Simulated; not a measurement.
# Bi2O9PbNb2, r2SCAN: a self-consistent calculation at fixed positions

Program: an electronic-structure code (development build), plane waves with its own PAW datasets. The cell is a slab in vacuum. It was generated, and needn't be a real material.

## Input

Lengths are in Å, energies in eV and positions fractional. Keys for the starting density, mixing and convergence are left out.

```yaml
crystal:
  lattice:
    - [13.944817, 0.0, 0.0]
    - [-0.529395, -3.846578, 0.0]
    - [0.0, 0.0, 19.89957297]
  atoms:
    - { symbol: Bi, position: [0.437081, 0.210423, 0.46176797] }
    - { symbol: Bi, position: [0.64018, 0.826629, 0.49107298] }
    - { symbol: O, position: [0.562477, 0.275022, 0.52044831] }
    - { symbol: O, position: [0.045162, 0.533498, 0.46810073] }
    - { symbol: Pb, position: [0.096818, 0.082798, 0.55565699] }
    - { symbol: O, position: [0.185095, 0.086389, 0.42714485] }
    - { symbol: O, position: [0.835923, 0.430177, 0.43630972] }
    - { symbol: Nb, position: [0.898904, 0.438869, 0.5221204], spin: 1.0 }
    - { symbol: Nb, position: [0.179956, 0.564898, 0.4285933], spin: -1.0 }
    - { symbol: O, position: [0.736584, 0.377376, 0.57285516] }
    - { symbol: O, position: [0.450789, 0.756865, 0.56681557] }
    - { symbol: O, position: [0.889556, 0.966923, 0.51558061] }
    - { symbol: O, position: [0.247813, 0.584836, 0.51811324] }
    - { symbol: O, position: [0.515871, 0.752264, 0.43599522] }
kpoints:
  mp_grid: { grid: [2, 5, 1], shift: [0.0, 0.0, 0.0] }
magnetization:
  spin_polarized: true
scf:
  occupations: { method: cold, width: 0.0199 }
hamiltonian:
  pseudopotentials: { kind: paw }
  xc: r2scan
efield:
  axis: 3
  dipole_correction: true
  amplitude: 0.284
basis:
  ecutwfc: 500
```

## Result

- Free energy: -50976.4284 eV per cell, -3641.1735 eV per atom (its zero depends on the PAW datasets)
- Energy extrapolated to zero smearing: -50976.4279 eV per cell
- Valence electrons: 124
- k-points at the start of the run: 6
- Spin: collinear
- Total spin moment of the cell: about 0.8 μB

Electrons near each atom are the smooth valence density's integral over a sphere (radii in Å: Bi 1.40, O 0.95, Pb 1.40, Nb 1.40). The spheres may overlap, only waves up to 11 Å⁻¹ are summed, and the values aren't ionic charges. The spin moments are the program's own, from other spheres that don't overlap.

| Atom | Electrons | Spin moment, μB |
|---|---|---|
| Bi 1 | 12.67 | -0.01 |
| Bi 2 | 12.66 | 0.00 |
| O 3 | 5.65 | 0.04 |
| O 4 | 5.62 | 0.01 |
| Pb 5 | 11.75 | 0.01 |
| O 6 | 5.80 | 0.03 |
| O 7 | 5.52 | 0.02 |
| Nb 8 | 11.66 | -0.04 |
| Nb 9 | 11.71 | -0.25 |
| O 10 | 5.35 | 0.53 |
| O 11 | 5.24 | 1.10 |
| O 12 | 5.78 | 0.00 |
| O 13 | 5.51 | 0.00 |
| O 14 | 5.73 | 0.00 |

Long-wave Fourier components of the smooth valence density, as its integral over the cell times exp(-iG·r), in electrons:

| h k l | d, Å | Re | Im |
|---|---|---|---|
| 0 0 1 | 19.900 | -117 | -4.78 |
| 1 0 0 | 13.815 | 1.92 | -2.95 |
| 1 0 1 | 11.348 | -7.76 | 3.94 |
| 1 0 -1 | 11.348 | 4.72 | -0.65 |
| 0 0 2 | 9.950 | 96.9 | 8.13 |
| 1 0 2 | 8.074 | 11.2 | -2.79 |
| 1 0 -2 | 8.074 | -10.2 | 6.35 |
| 2 0 0 | 6.907 | 8.97 | -12.0 |
| 0 0 3 | 6.633 | -69.3 | -9.23 |
| 2 0 1 | 6.525 | -10.9 | 12.5 |
| 2 0 -1 | 6.525 | -7.68 | 8.90 |
| 1 0 3 | 5.980 | -11.5 | 0.60 |
| 1 0 -3 | 5.980 | 13.2 | -12.9 |
| 2 0 2 | 5.674 | 12.6 | -9.99 |

This state isn't known to be the ground state.
